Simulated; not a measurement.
# Se4Tl2Fe2, PBE: a self-consistent calculation at fixed positions

Program: an electronic-structure code (development build), plane waves with its own PAW datasets. The cell is strained, with displaced atoms. It was generated, and needn't be a real material.

## Input

Lengths are in Å, energies in eV and positions fractional. Keys for the starting density, mixing and convergence are left out.

```yaml
crystal:
  lattice:
    - [0.040604, 5.547886, -0.052064]
    - [5.958329, -2.729667, 0.005636]
    - [3.373185, 0.08427, -6.254643]
  atoms:
    - { symbol: Se, position: [0.545995, 0.070908, 0.712557] }
    - { symbol: Se, position: [0.461456, 0.927833, 0.295101] }
    - { symbol: Tl, position: [0.175216, 0.345347, 0.373266] }
    - { symbol: Tl, position: [0.830945, 0.65609, 0.629094] }
    - { symbol: Fe, position: [0.235226, 0.988057, 0.010408] }
    - { symbol: Fe, position: [0.75608, 0.995294, 0.000155] }
    - { symbol: Se, position: [0.169439, 0.344211, 0.901019] }
    - { symbol: Se, position: [0.811062, 0.6465, 0.087176] }
kpoints:
  mp_grid: { grid: [4, 4, 3], shift: [0.5, 0.5, 0.0] }
magnetization:
  spin_polarized: false
scf:
  occupations: { method: fermi_dirac }
  lower_state_search: "off"
hamiltonian:
  pseudopotentials: { kind: paw }
  xc: pbe
basis:
  ecutwfc: 420
```

## Result

- Free energy: -53727.4287 eV per cell, -6715.9286 eV per atom (its zero depends on the PAW datasets)
- Energy extrapolated to zero smearing: -53727.3152 eV per cell
- Valence electrons: 122
- k-points at the start of the run: 24
- Spin: not polarised

Electrons near each atom are the smooth valence density's integral over a sphere (radii in Å: Se 1.40, Tl 1.40, Fe 1.40). The spheres may overlap, only waves up to 11 Å⁻¹ are summed, and the values aren't ionic charges.

| Atom | Electrons |
|---|---|
| Se 1 | 14.98 |
| Se 2 | 14.97 |
| Tl 3 | 11.13 |
| Tl 4 | 11.13 |
| Fe 5 | 15.80 |
| Fe 6 | 15.94 |
| Se 7 | 15.05 |
| Se 8 | 15.07 |

Long-wave Fourier components of the smooth valence density, as its integral over the cell times exp(-iG·r), in electrons:

| h k l | d, Å | Re | Im |
|---|---|---|---|
| 0 0 1 | 6.242 | 30.7 | 0.21 |
| 0 1 1 | 5.523 | 28.5 | 0.42 |
| 0 1 0 | 5.252 | 25.6 | 1.15 |
| 1 0 0 | 4.913 | -3.45 | 1.20 |
| 1 -1 0 | 4.897 | -3.15 | 0.99 |
| 1 0 1 | 4.409 | 5.16 | 2.69 |
| 1 -1 -1 | 4.308 | 9.34 | 0.03 |
| 0 1 2 | 3.522 | 26.8 | 1.73 |
| 1 -1 1 | 3.517 | 13.6 | -0.78 |
| 1 0 -1 | 3.476 | 15.9 | 0.02 |
| 0 1 -1 | 3.314 | 2.38 | 1.83 |
| 1 1 1 | 3.252 | -18.1 | -2.51 |
| 1 -2 -1 | 3.202 | -15.9 | 0.66 |
| 0 0 2 | 3.121 | 12.0 | 0.05 |

This state isn't known to be the ground state.
